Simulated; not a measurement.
# Ag2Br, PBE: a self-consistent calculation at fixed positions

Program: an electronic-structure code (development build), plane waves with its own PAW datasets. The cell is a crystal's, with a point defect. It was generated, and needn't be a real material.

## Input

Lengths are in Å, energies in eV and positions fractional. Keys for the starting density, mixing and convergence are left out.

```yaml
crystal:
  lattice:
    - [-5.773675, 2.872416, 2.909123]
    - [2.883779, -0.001799, 2.904805]
    - [2.897369, 2.908869, -0.015389]
  atoms:
    - { symbol: Ag, position: [0.258715, 0.756086, 0.755012] }
    - { symbol: Ag, position: [0.754255, 0.226557, 0.253512] }
    - { symbol: Br, position: [0.493728, 0.489999, 0.481331] }
kpoints:
  mp_grid: { grid: [3, 5, 5], shift: [0.0, 0.0, 0.0] }
magnetization:
  spin_polarized: false
scf:
  occupations: { method: fermi_dirac }
  lower_state_search: "off"
hamiltonian:
  pseudopotentials: { kind: paw }
  xc: pbe
basis:
  ecutwfc: 420
```

## Result

- Free energy: -17963.0873 eV per cell, -5987.6958 eV per atom (its zero depends on the PAW datasets)
- Energy extrapolated to zero smearing: -17963.0666 eV per cell
- Valence electrons: 45
- k-points at the start of the run: 38
- Spin: not polarised

Electrons near each atom are the smooth valence density's integral over a sphere (radii in Å: Ag 1.40, Br 1.40). The spheres may overlap, only waves up to 11 Å⁻¹ are summed, and the values aren't ionic charges.

| Atom | Electrons |
|---|---|
| Ag 1 | 17.81 |
| Ag 2 | 17.78 |
| Br 3 | 6.05 |

Long-wave Fourier components of the smooth valence density, as its integral over the cell times exp(-iG·r), in electrons:

| h k l | d, Å | Re | Im |
|---|---|---|---|
| 1 0 0 | 6.674 | -6.28 | -0.21 |
| 0 0 1 | 3.511 | -3.47 | -0.43 |
| 0 1 0 | 3.507 | -1.04 | -0.09 |
| 1 -1 -1 | 3.488 | -5.87 | 0.66 |
| 1 0 -1 | 3.367 | -23.8 | 0.11 |
| 1 -1 0 | 3.345 | -23.5 | 2.50 |
| 0 1 1 | 3.343 | -23.7 | -0.13 |
| 2 0 0 | 3.337 | -23.6 | 2.49 |
| 1 1 0 | 2.910 | 27.3 | 0.61 |
| 1 0 1 | 2.900 | 27.2 | -1.26 |
| 2 -1 -1 | 2.889 | 27.0 | -2.94 |
| 2 0 -1 | 2.670 | -1.62 | 0.05 |
| 1 1 1 | 2.657 | 0.49 | -0.51 |
| 2 -1 0 | 2.651 | -3.59 | 0.16 |

This state isn't known to be the ground state.
